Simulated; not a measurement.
# SbZnPt, a composed functional: a self-consistent calculation at fixed positions

Program: an electronic-structure code (development build), plane waves with its own PAW datasets. The cell is a known structure type with other elements put in, then strained and with its atoms displaced. It was generated, and needn't be a real material.

## Input

Lengths are in Å, energies in eV and positions fractional. Keys for the starting density, mixing and convergence are left out.

```yaml
crystal:
  lattice:
    - [-0.009591, 2.972426, 2.89664]
    - [2.895156, 0.033197, 2.853852]
    - [2.928542, 2.963025, -0.00019]
  atoms:
    - { symbol: Sb, position: [0.968519, 0.9987, 0.984525] }
    - { symbol: Zn, position: [0.480902, 0.521186, 0.454888] }
    - { symbol: Pt, position: [0.138376, 0.308501, 0.286956] }
kpoints:
  mp_grid: { grid: [5, 5, 5], shift: [0.5, 0.0, 0.0] }
magnetization:
  spin_polarized: false
scf:
  occupations: { method: fermi_dirac }
  lower_state_search: "off"
hamiltonian:
  pseudopotentials: { kind: paw }
  xc:
    exchange: { pbe: { weight: 1.0, kappa: 0.694, mu: 0.1938 } }
    correlation: pbe
basis:
  ecutwfc: 420
```

## Result

- Free energy: -22244.6256 eV per cell, -7414.8752 eV per atom (its zero depends on the PAW datasets)
- Energy extrapolated to zero smearing: -22244.6117 eV per cell
- Valence electrons: 45
- k-points at the start of the run: 63
- Spin: not polarised

Electrons near each atom are the smooth valence density's integral over a sphere (radii in Å: Sb 1.40, Zn 1.40, Pt 1.40). The spheres may overlap, only waves up to 11 Å⁻¹ are summed, and the values aren't ionic charges.

| Atom | Electrons |
|---|---|
| Sb 1 | 13.71 |
| Zn 2 | 11.87 |
| Pt 3 | 17.77 |

Long-wave Fourier components of the smooth valence density, as its integral over the cell times exp(-iG·r), in electrons:

| h k l | d, Å | Re | Im |
|---|---|---|---|
| 1 0 0 | 3.389 | 8.44 | -8.34 |
| 0 0 1 | 3.374 | -1.75 | -13.3 |
| 1 1 1 | 3.373 | -0.58 | 12.5 |
| 0 1 0 | 3.322 | -3.54 | -9.83 |
| 1 0 1 | 2.951 | 6.49 | 0.96 |
| 0 1 1 | 2.916 | 8.10 | 8.17 |
| 1 1 0 | 2.875 | 6.74 | -1.79 |
| 1 1 2 | 2.083 | 18.0 | 4.97 |
| 2 1 1 | 2.075 | 16.1 | 10.3 |
| 1 -1 0 | 2.066 | 15.5 | 8.63 |
| 1 0 -1 | 2.063 | 16.4 | 4.90 |
| 0 1 -1 | 2.044 | 18.4 | -4.06 |
| 1 2 1 | 2.032 | 18.3 | 0.98 |
| 2 1 2 | 1.782 | 2.42 | -4.94 |

This state isn't known to be the ground state.
